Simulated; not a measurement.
# S5InZn2, r2SCAN: a self-consistent calculation at fixed positions

Program: an electronic-structure code (development build), plane waves with its own PAW datasets. The cell is a crystal's, with a point defect. It was generated, and needn't be a real material.

## Input

Lengths are in Å, energies in eV and positions fractional. Keys for the starting density, mixing and convergence are left out.

```yaml
crystal:
  lattice:
    - [3.89827, 0.001231, 0.002509]
    - [-1.948068, 3.372687, -0.002287]
    - [-1.938726, 1.119042, 15.619278]
  atoms:
    - { symbol: S, position: [0.580597, 0.38854, 0.813693] }
    - { symbol: S, position: [0.450005, 0.488988, 0.413401] }
    - { symbol: S, position: [0.749874, 0.23922, 0.220465] }
    - { symbol: S, position: [0.007797, 0.976764, 0.024951] }
    - { symbol: S, position: [0.839047, 0.090192, 0.595062] }
    - { symbol: In, position: [0.959814, 0.051448, 0.770108] }
    - { symbol: Zn, position: [0.717989, 0.334189, 0.075463] }
    - { symbol: Zn, position: [0.561744, 0.453146, 0.567842] }
kpoints:
  mp_grid: { grid: [5, 5, 2], shift: [0.0, 0.0, 0.0] }
magnetization:
  spin_polarized: false
scf:
  occupations: { method: fermi_dirac, width: 0.0123 }
  lower_state_search: "off"
hamiltonian:
  pseudopotentials: { kind: paw }
  xc: r2scan
basis:
  ecutwfc: 500
```

## Result

- Free energy: -16791.3197 eV per cell, -2098.9150 eV per atom (its zero depends on the PAW datasets)
- Energy extrapolated to zero smearing: -16791.3174 eV per cell
- Valence electrons: 67
- k-points at the start of the run: 26
- Spin: not polarised

Electrons near each atom are the smooth valence density's integral over a sphere (radii in Å: S 1.32, In 1.40, Zn 1.40). The spheres may overlap, only waves up to 11 Å⁻¹ are summed, and the values aren't ionic charges.

| Atom | Electrons |
|---|---|
| S 1 | 5.61 |
| S 2 | 4.86 |
| S 3 | 4.87 |
| S 4 | 5.29 |
| S 5 | 5.47 |
| In 6 | 11.71 |
| Zn 7 | 11.41 |
| Zn 8 | 11.56 |

Long-wave Fourier components of the smooth valence density, as its integral over the cell times exp(-iG·r), in electrons:

| h k l | d, Å | Re | Im |
|---|---|---|---|
| 0 0 1 | 15.621 | 0.65 | 10.9 |
| 0 0 2 | 7.810 | 3.55 | -14.6 |
| 0 0 3 | 5.207 | -6.40 | -9.92 |
| 0 0 4 | 3.905 | 4.44 | -25.5 |
| 1 0 0 | 3.368 | -2.96 | 20.3 |
| 1 -1 -1 | 3.365 | -7.45 | -19.3 |
| 0 1 0 | 3.365 | -4.69 | -19.4 |
| 1 0 -1 | 3.341 | 9.96 | -0.04 |
| 1 -1 0 | 3.341 | 11.3 | -6.56 |
| 0 1 1 | 3.339 | 7.35 | 2.22 |
| 1 0 1 | 3.245 | 9.78 | 8.96 |
| 0 1 -1 | 3.242 | 7.01 | -10.3 |
| 1 -1 -2 | 3.241 | 5.97 | -13.8 |
| 1 -1 1 | 3.176 | -14.0 | 10.0 |

This state isn't known to be the ground state.
